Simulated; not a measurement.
# Sm2Ag2K2O6, a composed functional: a self-consistent calculation at fixed positions

Program: an electronic-structure code (development build), plane waves with its own PAW datasets. The cell is a known structure type with other elements put in, at an estimated volume. It was generated, and needn't be a real material.

## Input

Lengths are in Å, energies in eV and positions fractional. Keys for the starting density, mixing and convergence are left out.

```yaml
crystal:
  lattice:
    - [0.0, 4.028988, 0.0]
    - [6.718998, -2.014494, 0.0]
    - [1.908387, 0.0, -7.282632]
  atoms:
    - { symbol: Sm, position: [0.65042, 0.30084, 0.92179] }
    - { symbol: Sm, position: [0.34958, 0.69916, 0.07821] }
    - { symbol: Ag, position: [0.00683, 0.01366, 0.22095] }
    - { symbol: Ag, position: [0.99317, 0.98634, 0.77905] }
    - { symbol: K, position: [0.35682, 0.71364, 0.5643] }
    - { symbol: K, position: [0.64318, 0.28636, 0.4357] }
    - { symbol: O, position: [0.8305, 0.661, 0.8701] }
    - { symbol: O, position: [0.1695, 0.339, 0.1299] }
    - { symbol: O, position: [0.4943, 0.9886, 0.804] }
    - { symbol: O, position: [0.5057, 0.0114, 0.196] }
    - { symbol: O, position: [0.1525, 0.305, 0.7239] }
    - { symbol: O, position: [0.8475, 0.695, 0.2761] }
kpoints:
  mp_grid: { grid: [5, 3, 3], shift: [0.0, 0.5, 0.5] }
magnetization:
  spin_polarized: false
scf:
  occupations: { method: methfessel_paxton, width: 0.2401 }
  lower_state_search: "off"
hamiltonian:
  pseudopotentials: { kind: paw }
  xc: { exchange: b88, correlation: vwn5 }
basis:
  ecutwfc: 420
```

## Result

- Free energy: -38596.5632 eV per cell, -3216.3803 eV per atom (its zero depends on the PAW datasets)
- Energy extrapolated to zero smearing: -38596.5400 eV per cell
- Valence electrons: 124
- k-points at the start of the run: 23
- Spin: not polarised

Electrons near each atom are the smooth valence density's integral over a sphere (radii in Å: Sm 1.40, Ag 1.40, K 1.40, O 0.95). The spheres may overlap, only waves up to 11 Å⁻¹ are summed, and the values aren't ionic charges.

| Atom | Electrons |
|---|---|
| Sm 1 | 13.65 |
| Sm 2 | 13.65 |
| Ag 3 | 18.46 |
| Ag 4 | 18.46 |
| K 5 | 7.87 |
| K 6 | 7.87 |
| O 7 | 5.64 |
| O 8 | 5.64 |
| O 9 | 5.72 |
| O 10 | 5.72 |
| O 11 | 5.63 |
| O 12 | 5.63 |

Long-wave Fourier components of the smooth valence density, as its integral over the cell times exp(-iG·r), in electrons:

| h k l | d, Å | Re | Im |
|---|---|---|---|
| 0 0 1 | 7.283 | 26.5 | 0.00 |
| 0 1 0 | 6.500 | 23.6 | 0.00 |
| 0 1 1 | 5.606 | 8.11 | 0.00 |
| 0 1 -1 | 4.334 | -3.14 | 0.00 |
| 1 0 0 | 3.848 | 9.70 | 0.00 |
| 1 -1 0 | 3.848 | 9.69 | 0.00 |
| 0 0 2 | 3.641 | -25.1 | 0.00 |
| 0 1 2 | 3.588 | -24.4 | 0.00 |
| 1 0 1 | 3.513 | -2.74 | 0.00 |
| 1 -1 -1 | 3.513 | -2.75 | 0.00 |
| 1 0 -1 | 3.302 | 3.41 | 0.00 |
| 1 -1 1 | 3.302 | 3.40 | 0.00 |
| 0 2 1 | 3.295 | -6.97 | 0.00 |
| 0 2 0 | 3.250 | -0.81 | 0.00 |

This state isn't known to be the ground state.
